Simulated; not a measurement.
# Ge2Cl6Rb, a composed functional: a self-consistent calculation at fixed positions

Program: an electronic-structure code (development build), plane waves with its own PAW datasets. The cell is a crystal's, with a point defect. It was generated, and needn't be a real material.

## Input

Lengths are in Å, energies in eV and positions fractional. Keys for the starting density, mixing and convergence are left out.

```yaml
crystal:
  lattice:
    - [7.954226, 0.055102, 0.213197]
    - [0.04788, 6.689493, 0.063875]
    - [-1.476303, 0.039963, 5.551287]
  atoms:
    - { symbol: Ge, position: [0.119795, 0.217617, 0.070133] }
    - { symbol: Ge, position: [0.880771, 0.768402, 0.907631] }
    - { symbol: Cl, position: [0.126421, 0.268967, 0.645786] }
    - { symbol: Cl, position: [0.886896, 0.775991, 0.322776] }
    - { symbol: Cl, position: [0.319513, 0.013143, 0.201009] }
    - { symbol: Cl, position: [0.71121, 0.521423, 0.806919] }
    - { symbol: Cl, position: [0.688652, 0.994001, 0.833494] }
    - { symbol: Cl, position: [0.299542, 0.508872, 0.157378] }
    - { symbol: Rb, position: [0.288987, 0.746329, 0.685002] }
kpoints:
  mp_grid: { grid: [3, 3, 3], shift: [0.0, 0.0, 0.0] }
magnetization:
  spin_polarized: false
scf:
  occupations: { method: fermi_dirac }
  lower_state_search: "off"
hamiltonian:
  pseudopotentials: { kind: paw }
  xc: { exchange: r2scan, correlation: pbe }
basis:
  ecutwfc: 500
```

## Result

- Free energy: -18393.3646 eV per cell, -2043.7072 eV per atom (its zero depends on the PAW datasets)
- Energy extrapolated to zero smearing: -18393.2809 eV per cell
- Valence electrons: 79
- k-points at the start of the run: 14
- Spin: not polarised

Electrons near each atom are the smooth valence density's integral over a sphere (radii in Å: Ge 1.40, Cl 1.28, Rb 1.40). The spheres may overlap, only waves up to 11 Å⁻¹ are summed, and the values aren't ionic charges.

| Atom | Electrons |
|---|---|
| Ge 1 | 12.81 |
| Ge 2 | 13.07 |
| Cl 3 | 6.19 |
| Cl 4 | 6.20 |
| Cl 5 | 6.35 |
| Cl 6 | 6.27 |
| Cl 7 | 6.32 |
| Cl 8 | 6.22 |
| Rb 9 | 7.47 |

Long-wave Fourier components of the smooth valence density, as its integral over the cell times exp(-iG·r), in electrons:

| h k l | d, Å | Re | Im |
|---|---|---|---|
| 1 0 0 | 7.741 | 17.8 | -7.59 |
| 0 1 0 | 6.688 | 4.03 | 8.31 |
| 0 0 1 | 5.588 | 22.0 | 7.12 |
| 1 0 -1 | 5.128 | 22.5 | 3.22 |
| 1 1 0 | 5.107 | -16.4 | -0.66 |
| 1 -1 0 | 5.016 | 19.6 | 1.93 |
| 0 1 1 | 4.327 | -6.00 | -4.15 |
| 0 1 -1 | 4.250 | 11.3 | 0.76 |
| 1 0 1 | 4.103 | -4.88 | 2.03 |
| 1 -1 -1 | 4.079 | 14.5 | 4.54 |
| 1 1 -1 | 4.061 | -8.81 | -1.48 |
| 2 0 0 | 3.870 | -17.0 | 3.33 |
| 2 0 -1 | 3.595 | -7.60 | 4.61 |
| 1 1 1 | 3.534 | -10.8 | 3.24 |

This state isn't known to be the ground state.
